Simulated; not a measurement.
# Cd4, LDA: a self-consistent calculation at fixed positions

Program: an electronic-structure code (development build), plane waves with its own PAW datasets. The system is an isolated atom, molecule or cluster in a periodic box.

## Input

Lengths are in Å, energies in eV and positions fractional. Keys for the starting density, mixing and convergence are left out.

```yaml
crystal:
  lattice:
    - [20.080708, 0.0, 0.0]
    - [0.0, 20.080708, 0.0]
    - [0.0, 0.0, 20.080708]
  atoms:
    - { symbol: Cd, position: [0.5, 0.5, 0.5] }
    - { symbol: Cd, position: [0.5, 0.5, 0.347999582] }
    - { symbol: Cd, position: [0.5, 0.5, 0.652000418] }
    - { symbol: Cd, position: [0.5, 0.5, 0.195999165] }
kpoints:
  mp_grid: { grid: [1, 1, 1], shift: [0.0, 0.0, 0.0] }
magnetization:
  spin_polarized: false
scf:
  occupations: { method: fermi_dirac }
  lower_state_search: "off"
hamiltonian:
  pseudopotentials: { kind: paw }
  xc: lda
basis:
  ecutwfc: 420
```

## Result

- Free energy: -32466.2167 eV per cell, -8116.5542 eV per atom (its zero depends on the PAW datasets)
- Energy extrapolated to zero smearing: -32466.2165 eV per cell
- Valence electrons: 80
- k-points at the start of the run: 1
- Spin: not polarised

Electrons near each atom are the smooth valence density's integral over a sphere (radii in Å: Cd 1.40). The spheres may overlap, only waves up to 11 Å⁻¹ are summed, and the values aren't ionic charges.

| Atom | Electrons |
|---|---|
| Cd 1 | 18.64 |
| Cd 2 | 18.64 |
| Cd 3 | 18.63 |
| Cd 4 | 18.63 |

Long-wave Fourier components of the smooth valence density, as its integral over the cell times exp(-iG·r), in electrons:

| h k l | d, Å | Re | Im |
|---|---|---|---|
| 0 0 1 | 20.081 | -36.0 | -18.6 |
| 0 1 0 | 20.081 | -79.2 | 0.00 |
| 1 0 0 | 20.081 | -79.2 | 0.00 |
| 0 1 1 | 14.199 | 35.6 | 18.4 |
| 0 1 -1 | 14.199 | 35.6 | -18.4 |
| 1 0 1 | 14.199 | 35.6 | 18.4 |
| 1 0 -1 | 14.199 | 35.6 | -18.4 |
| 1 1 0 | 14.199 | 78.3 | 0.00 |
| 1 -1 0 | 14.199 | 78.3 | 0.00 |
| 1 1 1 | 11.594 | -35.3 | -18.2 |
| 1 1 -1 | 11.594 | -35.3 | 18.2 |
| 1 -1 1 | 11.594 | -35.3 | -18.2 |
| 1 -1 -1 | 11.594 | -35.3 | 18.2 |
| 0 0 2 | 10.040 | -8.55 | -12.1 |

This state isn't known to be the ground state.
